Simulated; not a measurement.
# Si2O8Fe4, PBE +U: a self-consistent calculation at fixed positions

Program: an electronic-structure code (development build), plane waves with its own PAW datasets. The cell matches entry 1529934 of the Crystallography Open Database, at 1.042 times its volume per atom.

## Input

Lengths are in Å, energies in eV and positions fractional. Keys for the starting density, mixing and convergence are left out.

```yaml
crystal:
  lattice:
    - [0.0, 4.16193714, 4.16193714]
    - [4.16193714, 0.0, 4.16193714]
    - [4.16193714, 4.16193714, 0.0]
  atoms:
    - { symbol: Si, position: [0.125, 0.125, 0.125] }
    - { symbol: Si, position: [0.875, 0.875, 0.875] }
    - { symbol: O, position: [0.2409, 0.2409, 0.2409] }
    - { symbol: O, position: [0.2227, 0.7591, 0.7591] }
    - { symbol: O, position: [0.2409, 0.2409, 0.7773] }
    - { symbol: O, position: [0.7591, 0.2227, 0.7591] }
    - { symbol: O, position: [0.7773, 0.2409, 0.2409] }
    - { symbol: O, position: [0.7591, 0.7591, 0.7591] }
    - { symbol: O, position: [0.2409, 0.7773, 0.2409] }
    - { symbol: O, position: [0.7591, 0.7591, 0.2227] }
    - { symbol: Fe, position: [0.5, 0.5, 0.5], spin: 4.0 }
    - { symbol: Fe, position: [0.0, 0.5, 0.5], spin: 4.0 }
    - { symbol: Fe, position: [0.5, 0.5, 0.0], spin: -4.0 }
    - { symbol: Fe, position: [0.5, 0.0, 0.5], spin: -4.0 }
kpoints:
  mp_grid: { grid: [4, 4, 4], shift: [0.0, 0.0, 0.0] }
magnetization:
  spin_polarized: true
scf:
  occupations: { method: fermi_dirac }
  lower_state_search: "off"
hamiltonian:
  pseudopotentials: { kind: paw }
  xc: pbe
  hubbard: { projectors: atomic, sites: [{ species: Fe, l: d, u_eff: 5.42 }] }
basis:
  ecutwfc: 420
```

## Result

- Free energy: -23730.5086 eV per cell, -1695.0363 eV per atom (its zero depends on the PAW datasets)
- Energy extrapolated to zero smearing: -23730.5086 eV per cell
- Valence electrons: 120
- k-points at the start of the run: 18
- Spin: collinear
- Total spin moment of the cell: about 0.0 μB

Electrons near each atom are the smooth valence density's integral over a sphere (radii in Å: Si 1.40, O 0.95, Fe 1.40). The spheres may overlap, only waves up to 11 Å⁻¹ are summed, and the values aren't ionic charges. The spin moments are the program's own, from other spheres that don't overlap.

| Atom | Electrons | Spin moment, μB |
|---|---|---|
| Si 1 | 6.49 | 0.00 |
| Si 2 | 6.49 | 0.00 |
| O 3 | 5.84 | -0.02 |
| O 4 | 5.84 | -0.02 |
| O 5 | 5.84 | 0.02 |
| O 6 | 5.84 | 0.02 |
| O 7 | 5.84 | -0.02 |
| O 8 | 5.84 | -0.02 |
| O 9 | 5.84 | 0.02 |
| O 10 | 5.84 | 0.02 |
| Fe 11 | 15.34 | 3.50 |
| Fe 12 | 15.34 | 3.50 |
| Fe 13 | 15.34 | -3.50 |
| Fe 14 | 15.34 | -3.50 |

Long-wave Fourier components of the smooth valence density, as its integral over the cell times exp(-iG·r), in electrons:

| h k l | d, Å | Re | Im |
|---|---|---|---|
| 0 0 1 | 4.806 | -20.4 | 0.00 |
| 0 1 0 | 4.806 | -20.4 | 0.00 |
| 1 0 0 | 4.806 | -20.4 | 0.00 |
| 1 1 1 | 4.806 | 20.4 | 0.00 |
| 0 1 -1 | 2.943 | 2.29 | 0.00 |
| 1 0 -1 | 2.943 | 2.31 | 0.00 |
| 1 1 2 | 2.943 | -2.31 | 0.00 |
| 1 2 1 | 2.943 | -2.31 | 0.00 |
| 1 -1 0 | 2.943 | 2.31 | 0.00 |
| 2 1 1 | 2.943 | -2.29 | 0.00 |
| 0 1 2 | 2.510 | -21.8 | 0.00 |
| 0 2 1 | 2.510 | -21.8 | 0.00 |
| 1 0 2 | 2.510 | -21.8 | 0.00 |
| 1 1 -1 | 2.510 | 21.8 | 0.00 |

This state isn't known to be the ground state.
